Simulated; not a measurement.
# Tm2, a composed functional: a self-consistent calculation at fixed positions

Program: an electronic-structure code (development build), plane waves with its own PAW datasets. The system is an isolated atom, molecule or cluster in a periodic box.

## Input

Lengths are in Å, energies in eV and positions fractional. Keys for the starting density, mixing and convergence are left out.

```yaml
crystal:
  lattice:
    - [10.762326, 0.0, 0.0]
    - [0.0, 12.144405, 0.0]
    - [0.0, 0.0, 10.797949]
  atoms:
    - { symbol: Tm, position: [0.553613, 0.234972, 0.191339] }
    - { symbol: Tm, position: [0.492581, 0.520897, 0.221794] }
kpoints:
  mp_grid: { grid: [1, 1, 1], shift: [0.0, 0.0, 0.0] }
magnetization:
  spin_polarized: false
scf:
  occupations: { method: fermi_dirac }
  lower_state_search: "off"
hamiltonian:
  pseudopotentials: { kind: paw }
  xc: { exchange: rpw86, correlation: lda }
basis:
  ecutwfc: 420
```

## Result

- Free energy: -26119.1186 eV per cell, -13059.5593 eV per atom (its zero depends on the PAW datasets)
- Energy extrapolated to zero smearing: -26118.7561 eV per cell
- Valence electrons: 46
- k-points at the start of the run: 1
- Spin: not polarised

Electrons near each atom are the smooth valence density's integral over a sphere (radii in Å: Tm 1.40). The spheres may overlap, only waves up to 11 Å⁻¹ are summed, and the values aren't ionic charges.

| Atom | Electrons |
|---|---|
| Tm 1 | 20.79 |
| Tm 2 | 20.79 |

Long-wave Fourier components of the smooth valence density, as its integral over the cell times exp(-iG·r), in electrons:

| h k l | d, Å | Re | Im |
|---|---|---|---|
| 0 1 0 | 12.144 | -19.9 | -19.2 |
| 0 0 1 | 10.798 | 11.8 | -42.3 |
| 1 0 0 | 10.762 | -42.8 | 6.26 |
| 0 1 1 | 8.069 | -20.1 | 11.8 |
| 0 1 -1 | 8.069 | 14.1 | -26.2 |
| 1 1 0 | 8.055 | 26.4 | 19.0 |
| 1 -1 0 | 8.055 | 12.1 | -15.6 |
| 1 0 1 | 7.623 | -5.39 | 41.9 |
| 1 0 -1 | 7.623 | -16.5 | -37.2 |
| 1 1 1 | 6.456 | 22.4 | -18.0 |
| 1 1 -1 | 6.456 | -11.6 | 31.8 |
| 1 -1 1 | 6.456 | -13.4 | -18.1 |
| 1 -1 -1 | 6.456 | 14.4 | 5.83 |
| 0 2 0 | 6.072 | -0.34 | -9.18 |

This state isn't known to be the ground state.
